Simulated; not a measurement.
# BaP2Cd2, BLYP: a self-consistent calculation at fixed positions

Program: an electronic-structure code (development build), plane waves with its own PAW datasets. The cell is a known structure type with other elements put in, at an estimated volume. It was generated, and needn't be a real material.

## Input

Lengths are in Å, energies in eV and positions fractional. Keys for the starting density, mixing and convergence are left out.

```yaml
crystal:
  lattice:
    - [0.0, 4.288604, 0.0]
    - [4.288604, 0.0, 0.0]
    - [2.144302, 2.144302, -7.057683]
  atoms:
    - { symbol: Ba, position: [0.0, 0.0, 0.0] }
    - { symbol: P, position: [0.3607, 0.3607, 0.2786] }
    - { symbol: P, position: [0.6393, 0.6393, 0.7214] }
    - { symbol: Cd, position: [0.75, 0.25, 0.5] }
    - { symbol: Cd, position: [0.25, 0.75, 0.5] }
kpoints:
  mp_grid: { grid: [5, 5, 3], shift: [0.5, 0.5, 0.0] }
magnetization:
  spin_polarized: false
scf:
  occupations: { method: fermi_dirac }
  lower_state_search: "off"
hamiltonian:
  pseudopotentials: { kind: paw }
  xc: blyp
basis:
  ecutwfc: 420
```

## Result

- Free energy: -24030.2976 eV per cell, -4806.0595 eV per atom (its zero depends on the PAW datasets)
- Energy extrapolated to zero smearing: -24030.2971 eV per cell
- Valence electrons: 60
- k-points at the start of the run: 24
- Spin: not polarised

Electrons near each atom are the smooth valence density's integral over a sphere (radii in Å: Ba 1.40, P 1.39, Cd 1.40). The spheres may overlap, only waves up to 11 Å⁻¹ are summed, and the values aren't ionic charges.

| Atom | Electrons |
|---|---|
| Ba 1 | 7.30 |
| P 2 | 4.49 |
| P 3 | 4.49 |
| Cd 4 | 18.86 |
| Cd 5 | 18.86 |

Long-wave Fourier components of the smooth valence density, as the integral over the cell of the density times exp(-iG·r), in electrons:

| h k l | d, Å | Re | Im |
|---|---|---|---|
| 0 0 1 | 7.058 | -30.4 | 0.00 |
| 0 1 0 | 4.103 | 1.31 | 0.00 |
| 0 1 1 | 4.103 | 1.31 | 0.00 |
| 1 0 0 | 4.103 | 1.31 | 0.00 |
| 1 0 1 | 4.103 | 1.31 | 0.00 |
| 0 0 2 | 3.529 | 29.3 | 0.00 |
| 0 1 2 | 3.170 | 7.32 | 0.00 |
| 0 1 -1 | 3.170 | 7.32 | 0.00 |
| 1 0 2 | 3.170 | 7.32 | 0.00 |
| 1 0 -1 | 3.170 | 7.32 | 0.00 |
| 1 1 1 | 3.033 | -19.9 | 0.00 |
| 1 -1 0 | 3.033 | -19.9 | 0.00 |
| 1 1 0 | 2.786 | 28.0 | 0.00 |
| 1 1 2 | 2.786 | 28.0 | 0.00 |

This state isn't known to be the ground state.
